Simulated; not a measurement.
# C4Cl12, a composed functional: a self-consistent calculation at fixed positions

Program: an electronic-structure code (development build), plane waves with its own PAW datasets. The cell is a slab in vacuum. It was generated, and needn't be a real material.

## Input

Lengths are in Å, energies in eV and positions fractional. Keys for the starting density, mixing and convergence are left out.

```yaml
crystal:
  lattice:
    - [8.01934, 0.0, 0.0]
    - [3.022949, 6.255759, 0.0]
    - [0.0, 0.0, 15.211388]
  atoms:
    - { symbol: C, position: [0.45938, 0.759866, 0.150534] }
    - { symbol: C, position: [0.14908, 0.911199, 0.361919] }
    - { symbol: C, position: [0.086371, 0.472324, 0.181117] }
    - { symbol: C, position: [0.777041, 0.611051, 0.398339] }
    - { symbol: Cl, position: [0.215974, 0.125112, 0.065355] }
    - { symbol: Cl, position: [0.903172, 0.268067, 0.291747] }
    - { symbol: Cl, position: [0.14043, 0.814687, 0.192515] }
    - { symbol: Cl, position: [0.835674, 0.968224, 0.418227] }
    - { symbol: Cl, position: [0.059825, 0.593392, 0.023126] }
    - { symbol: Cl, position: [0.763571, 0.78796, 0.233634] }
    - { symbol: Cl, position: [0.62078, 0.973731, 0.045356] }
    - { symbol: Cl, position: [0.334896, 0.095328, 0.268057] }
    - { symbol: Cl, position: [0.450402, 0.361432, 0.132523] }
    - { symbol: Cl, position: [0.117135, 0.561508, 0.352871] }
    - { symbol: Cl, position: [0.771976, 0.470977, 0.091654] }
    - { symbol: Cl, position: [0.502628, 0.608486, 0.308638] }
kpoints:
  mp_grid: { grid: [3, 3, 1], shift: [0.5, 0.0, 0.0] }
magnetization:
  spin_polarized: false
scf:
  occupations: { method: gaussian, width: 0.097 }
  lower_state_search: "off"
hamiltonian:
  pseudopotentials: { kind: paw }
  xc: { exchange: { slater: 0.29, rpbe: 0.71 }, correlation: lda }
basis:
  ecutwfc: 420
```

## Result

- Free energy: -14002.4509 eV per cell, -875.1532 eV per atom (its zero depends on the PAW datasets)
- Energy extrapolated to zero smearing: -14002.3887 eV per cell
- Valence electrons: 100
- k-points at the start of the run: 5
- Spin: not polarised

Electrons near each atom are the smooth valence density's integral over a sphere (radii in Å: C 1.06, Cl 1.28). The spheres may overlap, only waves up to 11 Å⁻¹ are summed, and the values aren't ionic charges.

| Atom | Electrons |
|---|---|
| C 1 | 2.79 |
| C 2 | 2.79 |
| C 3 | 2.78 |
| C 4 | 2.76 |
| Cl 5 | 5.94 |
| Cl 6 | 5.96 |
| Cl 7 | 5.96 |
| Cl 8 | 5.97 |
| Cl 9 | 5.92 |
| Cl 10 | 5.96 |
| Cl 11 | 5.89 |
| Cl 12 | 5.98 |
| Cl 13 | 5.92 |
| Cl 14 | 5.98 |
| Cl 15 | 5.92 |
| Cl 16 | 5.97 |

Long-wave Fourier components of the smooth valence density, as its integral over the cell times exp(-iG·r), in electrons:

| h k l | d, Å | Re | Im |
|---|---|---|---|
| 0 0 1 | 15.211 | 16.2 | -67.8 |
| 0 0 2 | 7.606 | -10.9 | -6.03 |
| 1 0 0 | 7.221 | 7.75 | -0.97 |
| 1 0 1 | 6.523 | -8.54 | -8.79 |
| 1 0 -1 | 6.523 | -3.05 | -2.01 |
| 1 1 0 | 6.266 | -9.46 | 0.36 |
| 0 1 0 | 6.256 | -3.53 | 10.0 |
| 1 1 1 | 5.794 | -14.2 | 1.32 |
| 1 1 -1 | 5.794 | -6.54 | -3.69 |
| 0 1 1 | 5.786 | 3.91 | -0.50 |
| 0 1 -1 | 5.786 | -10.6 | -7.37 |
| 1 0 2 | 5.237 | -1.86 | 14.9 |
| 1 0 -2 | 5.237 | 6.77 | -3.69 |
| 0 0 3 | 5.071 | 12.0 | -12.8 |

This state isn't known to be the ground state.
